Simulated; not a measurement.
# OH2, r2SCAN0: a self-consistent calculation at fixed positions

Program: an electronic-structure code (development build), plane waves with its own PAW datasets. The system is an isolated atom, molecule or cluster in a periodic box.

## Input

Lengths are in Å, energies in eV and positions fractional. Keys for the starting density, mixing and convergence are left out.

```yaml
crystal:
  lattice:
    - [7.99807, 0.0, 0.0]
    - [0.0, 8.942109, 0.0]
    - [0.0, 0.0, 7.838279]
  atoms:
    - { symbol: O, position: [0.533228096, 0.50196186, 0.4762875] }
    - { symbol: H, position: [0.466771904, 0.58250629, 0.510208471] }
    - { symbol: H, position: [0.482062217, 0.41749371, 0.5237125] }
kpoints:
  mp_grid: { grid: [1, 1, 1], shift: [0, 0, 0] }
magnetization:
  spin_polarized: false
scf:
  occupations: { method: fermi_dirac, width: 0.0576 }
hamiltonian:
  pseudopotentials: { kind: paw }
  xc: r2scan0
basis:
  ecutwfc: 500
```

## Result

- Free energy: -600.0175 eV per cell, -200.0058 eV per atom (its zero depends on the PAW datasets)
- Valence electrons: 8
- k-points at the start of the run: 1
- Spin: not polarised

Electrons near each atom are the smooth valence density's integral over a sphere (radii in Å: O 0.95, H 0.66). The spheres may overlap, only waves up to 11 Å⁻¹ are summed, and the values aren't ionic charges.

| Atom | Electrons |
|---|---|
| O 1 | 6.06 |
| H 2 | 1.15 |
| H 3 | 1.14 |

Long-wave Fourier components of the smooth valence density, as its integral over the cell times exp(-iG·r), in electrons:

| h k l | d, Å | Re | Im |
|---|---|---|---|
| 0 1 0 | 8.942 | -7.53 | 0.08 |
| 1 0 0 | 7.998 | -7.41 | 1.11 |
| 0 0 1 | 7.838 | -7.45 | -0.80 |
| 1 1 0 | 5.961 | 6.97 | -1.15 |
| 1 -1 0 | 5.961 | 6.97 | -1.01 |
| 0 1 1 | 5.894 | 7.05 | 0.70 |
| 0 1 -1 | 5.894 | 6.99 | -0.86 |
| 1 0 1 | 5.598 | 7.08 | -0.29 |
| 1 0 -1 | 5.598 | 6.74 | -1.77 |
| 1 1 1 | 4.745 | -6.71 | 0.35 |
| 1 1 -1 | 4.745 | -6.33 | 1.80 |
| 1 -1 1 | 4.745 | -6.65 | 0.22 |
| 1 -1 -1 | 4.745 | -6.37 | 1.67 |
| 0 2 0 | 4.471 | 6.30 | -0.14 |

This state isn't known to be the ground state.
